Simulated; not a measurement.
# Pr4B4Rh12, PBE: a self-consistent calculation at fixed positions

Program: an electronic-structure code (development build), plane waves with its own PAW datasets. The cell is a slab in vacuum. It was generated, and needn't be a real material.

## Input

Lengths are in Å, energies in eV and positions fractional. Keys for the starting density, mixing and convergence are left out.

```yaml
crystal:
  lattice:
    - [4.269234, 0.0, 0.0]
    - [-0.191574, -4.213967, 0.0]
    - [0.0, 0.0, 25.504706]
  atoms:
    - { symbol: Pr, position: [0.025975, 0.990033, 0.0407] }
    - { symbol: Pr, position: [0.01008, 0.966425, 0.196295] }
    - { symbol: Pr, position: [0.031664, 0.949374, 0.369572] }
    - { symbol: Pr, position: [0.966508, 0.961145, 0.539143] }
    - { symbol: B, position: [0.517125, 0.465106, 0.121564] }
    - { symbol: B, position: [0.473238, 0.475361, 0.293536] }
    - { symbol: B, position: [0.494504, 0.468695, 0.44985] }
    - { symbol: B, position: [0.498923, 0.454971, 0.618371] }
    - { symbol: Rh, position: [0.51824, 0.490698, 0.047176] }
    - { symbol: Rh, position: [0.500984, 0.485623, 0.198183] }
    - { symbol: Rh, position: [0.479829, 0.479703, 0.366576] }
    - { symbol: Rh, position: [0.501726, 0.401507, 0.530662] }
    - { symbol: Rh, position: [0.473906, 0.00961, 0.118547] }
    - { symbol: Rh, position: [0.463376, 0.931675, 0.290916] }
    - { symbol: Rh, position: [0.482854, 0.965417, 0.453881] }
    - { symbol: Rh, position: [0.500515, 0.944424, 0.614233] }
    - { symbol: Rh, position: [0.009909, 0.504945, 0.127507] }
    - { symbol: Rh, position: [0.015852, 0.458509, 0.290535] }
    - { symbol: Rh, position: [0.998606, 0.456308, 0.45395] }
    - { symbol: Rh, position: [0.984299, 0.457101, 0.612061] }
kpoints:
  mp_grid: { grid: [4, 4, 1], shift: [0.0, 0.5, 0.0] }
magnetization:
  spin_polarized: false
scf:
  occupations: { method: fermi_dirac }
  lower_state_search: "off"
hamiltonian:
  pseudopotentials: { kind: paw }
  xc: pbe
basis:
  ecutwfc: 420
```

## Result

- Free energy: -105203.1386 eV per cell, -5260.1569 eV per atom (its zero depends on the PAW datasets)
- Energy extrapolated to zero smearing: -105202.3196 eV per cell
- Valence electrons: 268
- k-points at the start of the run: 8
- Spin: not polarised

Electrons near each atom are the smooth valence density's integral over a sphere (radii in Å: Pr 1.40, B 1.15, Rh 1.40). The spheres may overlap, only waves up to 11 Å⁻¹ are summed, and the values aren't ionic charges.

| Atom | Electrons |
|---|---|
| Pr 1 | 10.49 |
| Pr 2 | 10.60 |
| Pr 3 | 10.59 |
| Pr 4 | 10.62 |
| B 5 | 3.81 |
| B 6 | 3.68 |
| B 7 | 3.31 |
| B 8 | 3.01 |
| Rh 9 | 16.47 |
| Rh 10 | 16.47 |
| Rh 11 | 16.69 |
| Rh 12 | 16.47 |
| Rh 13 | 16.65 |
| Rh 14 | 16.53 |
| Rh 15 | 16.45 |
| Rh 16 | 16.33 |
| Rh 17 | 16.58 |
| Rh 18 | 16.47 |
| Rh 19 | 16.40 |
| Rh 20 | 16.32 |

Long-wave Fourier components of the smooth valence density, as the integral over the cell of the density times exp(-iG·r), in electrons:

| h k l | d, Å | Re | Im |
|---|---|---|---|
| 0 0 1 | 25.505 | -56.9 | -99.5 |
| 0 0 2 | 12.752 | 30.0 | -50.3 |
| 0 0 3 | 8.502 | -7.54 | -3.59 |
| 0 0 4 | 6.376 | -25.4 | -31.3 |
| 0 0 5 | 5.101 | 0.57 | -12.6 |
| 1 0 0 | 4.265 | -28.4 | -9.31 |
| 0 0 6 | 4.251 | -2.07 | 28.7 |
| 0 1 0 | 4.214 | -27.5 | -4.29 |
| 1 0 1 | 4.206 | -7.06 | 11.4 |
| 1 0 -1 | 4.206 | 14.9 | -11.5 |
| 0 1 1 | 4.158 | 5.62 | 19.1 |
| 0 1 -1 | 4.158 | 0.54 | -9.92 |
| 1 0 2 | 4.045 | -0.19 | 9.55 |
| 1 0 -2 | 4.045 | -11.4 | 1.09 |

This state isn't known to be the ground state. Spin polarisation was switched off, and a magnetic state may lie much lower.
